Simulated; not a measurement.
# O2Hg2Cl6, r2SCAN: a self-consistent calculation at fixed positions

Program: an electronic-structure code (development build), plane waves with its own PAW datasets. The cell is a known structure type with other elements put in, then strained and with its atoms displaced. It was generated, and needn't be a real material.

## Input

Lengths are in Å, energies in eV and positions fractional. Keys for the starting density, mixing and convergence are left out.

```yaml
crystal:
  lattice:
    - [0.018203, 3.740021, -0.013668]
    - [8.203026, -1.830249, 0.161565]
    - [3.483005, 0.047805, -8.022723]
  atoms:
    - { symbol: O, position: [0.742777, 0.462162, 0.577513] }
    - { symbol: O, position: [0.277397, 0.537898, 0.41909] }
    - { symbol: Hg, position: [0.194716, 0.389591, 0.687559] }
    - { symbol: Hg, position: [0.805562, 0.606953, 0.31236] }
    - { symbol: Cl, position: [0.329335, 0.657657, 0.748888] }
    - { symbol: Cl, position: [0.673931, 0.342416, 0.250785] }
    - { symbol: Cl, position: [0.616477, 0.237474, 0.931508] }
    - { symbol: Cl, position: [0.373791, 0.765763, 0.066619] }
    - { symbol: Cl, position: [0.041479, 0.094603, 0.649133] }
    - { symbol: Cl, position: [0.952259, 0.904641, 0.34857] }
kpoints:
  mp_grid: { grid: [5, 3, 3], shift: [0.5, 0.5, 0.5] }
magnetization:
  spin_polarized: false
scf:
  occupations: { method: fermi_dirac }
  lower_state_search: "off"
hamiltonian:
  pseudopotentials: { kind: paw }
  xc: r2scan
basis:
  ecutwfc: 500
```

## Result

- Free energy: -35285.4635 eV per cell, -3528.5464 eV per atom (its zero depends on the PAW datasets)
- Energy extrapolated to zero smearing: -35285.2227 eV per cell
- Valence electrons: 94
- k-points at the start of the run: 23
- Spin: not polarised

Electrons near each atom are the smooth valence density's integral over a sphere (radii in Å: O 0.95, Hg 1.40, Cl 1.28). The spheres may overlap, only waves up to 11 Å⁻¹ are summed, and the values aren't ionic charges.

| Atom | Electrons |
|---|---|
| O 1 | 5.55 |
| O 2 | 5.56 |
| Hg 3 | 18.65 |
| Hg 4 | 18.68 |
| Cl 5 | 6.02 |
| Cl 6 | 6.03 |
| Cl 7 | 6.01 |
| Cl 8 | 6.01 |
| Cl 9 | 5.99 |
| Cl 10 | 5.98 |

Long-wave Fourier components of the smooth valence density, as its integral over the cell times exp(-iG·r), in electrons:

| h k l | d, Å | Re | Im |
|---|---|---|---|
| 0 0 1 | 8.087 | -20.1 | -0.09 |
| 0 1 0 | 7.594 | -34.7 | -0.29 |
| 0 1 1 | 7.031 | 37.9 | 0.43 |
| 0 1 -1 | 4.712 | -5.89 | -0.09 |
| 0 1 2 | 4.315 | 1.43 | -0.23 |
| 0 2 1 | 4.088 | -33.2 | -0.57 |
| 0 0 2 | 4.043 | -21.8 | 0.12 |
| 0 2 0 | 3.797 | 5.62 | 0.33 |
| 1 0 0 | 3.636 | 6.59 | 0.06 |
| 1 -1 0 | 3.626 | 5.58 | -0.11 |
| 0 2 2 | 3.515 | 13.9 | 0.38 |
| 1 0 1 | 3.446 | 13.3 | -0.24 |
| 1 -1 -1 | 3.417 | 13.8 | -0.37 |
| 1 -1 1 | 3.210 | -36.2 | -0.23 |

This state isn't known to be the ground state.
